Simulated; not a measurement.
# O6HfNa2H5Be, PBE: a self-consistent calculation at fixed positions

Program: an electronic-structure code (development build), plane waves with its own PAW datasets. The cell is a crystal's, with a point defect. It was generated, and needn't be a real material.

## Input

Lengths are in Å, energies in eV and positions fractional. Keys for the starting density, mixing and convergence are left out.

```yaml
crystal:
  lattice:
    - [3.08171, 1.924761, 4.955279]
    - [-3.136309, 1.97808, 4.97037]
    - [0.018876, -3.352191, 4.761364]
  atoms:
    - { symbol: O, position: [0.572144, 0.868265, 0.275507] }
    - { symbol: O, position: [0.298728, 0.590224, 0.869666] }
    - { symbol: O, position: [0.867319, 0.313257, 0.562952] }
    - { symbol: O, position: [0.406447, 0.126266, 0.702036] }
    - { symbol: O, position: [0.704227, 0.444446, 0.127206] }
    - { symbol: O, position: [0.121664, 0.701354, 0.414545] }
    - { symbol: Hf, position: [0.489004, 0.498505, 0.521505] }
    - { symbol: Na, position: [0.82981, 0.841771, 0.833566] }
    - { symbol: Na, position: [0.147903, 0.157172, 0.198863] }
    - { symbol: H, position: [0.634148, 0.936395, 0.37572] }
    - { symbol: Be, position: [0.379512, 0.649842, 0.952125] }
    - { symbol: H, position: [0.938361, 0.393, 0.623315] }
    - { symbol: H, position: [0.366921, 0.043222, 0.646254] }
    - { symbol: H, position: [0.615613, 0.365633, 0.062098] }
    - { symbol: H, position: [0.055473, 0.62581, 0.361906] }
kpoints:
  mp_grid: { grid: [4, 4, 4], shift: [0.0, 0.5, 0.5] }
magnetization:
  spin_polarized: false
scf:
  occupations: { method: fermi_dirac }
  lower_state_search: "off"
hamiltonian:
  pseudopotentials: { kind: paw }
  xc: pbe
basis:
  ecutwfc: 420
```

## Result

- Free energy: -22273.3589 eV per cell, -1484.8906 eV per atom (its zero depends on the PAW datasets)
- Energy extrapolated to zero smearing: -22273.3213 eV per cell
- Valence electrons: 87
- k-points at the start of the run: 32
- Spin: not polarised

Electrons near each atom are the smooth valence density's integral over a sphere (radii in Å: O 0.95, Hf 1.40, Na 1.40, H 0.66, Be 1.31). The spheres may overlap, only waves up to 11 Å⁻¹ are summed, and the values aren't ionic charges.

| Atom | Electrons |
|---|---|
| O 1 | 5.70 |
| O 2 | 6.06 |
| O 3 | 5.80 |
| O 4 | 5.89 |
| O 5 | 5.70 |
| O 6 | 5.84 |
| Hf 7 | 24.13 |
| Na 8 | 8.32 |
| Na 9 | 8.32 |
| H 10 | 0.74 |
| Be 11 | 5.24 |
| H 12 | 0.88 |
| H 13 | 1.30 |
| H 14 | 0.74 |
| H 15 | 1.08 |

Long-wave Fourier components of the smooth valence density, as its integral over the cell times exp(-iG·r), in electrons:

| h k l | d, Å | Re | Im |
|---|---|---|---|
| 0 1 0 | 5.138 | -20.3 | 1.80 |
| 1 0 0 | 5.058 | -19.5 | -1.53 |
| 1 1 1 | 4.885 | -33.4 | 1.57 |
| 0 0 1 | 4.862 | -19.9 | 1.55 |
| 1 1 0 | 4.452 | 16.2 | -0.80 |
| 1 0 1 | 4.263 | 14.1 | -1.61 |
| 0 1 1 | 4.237 | 15.4 | 0.15 |
| 1 -1 0 | 3.109 | 17.6 | 1.10 |
| 1 2 1 | 3.093 | 7.60 | -0.90 |
| 0 1 -1 | 3.091 | 17.8 | 4.85 |
| 2 1 1 | 3.068 | 7.84 | -2.67 |
| 1 0 -1 | 3.046 | 15.1 | 6.03 |
| 1 1 2 | 2.911 | 8.58 | -0.42 |
| 1 2 0 | 2.696 | -50.2 | -0.65 |

This state isn't known to be the ground state.
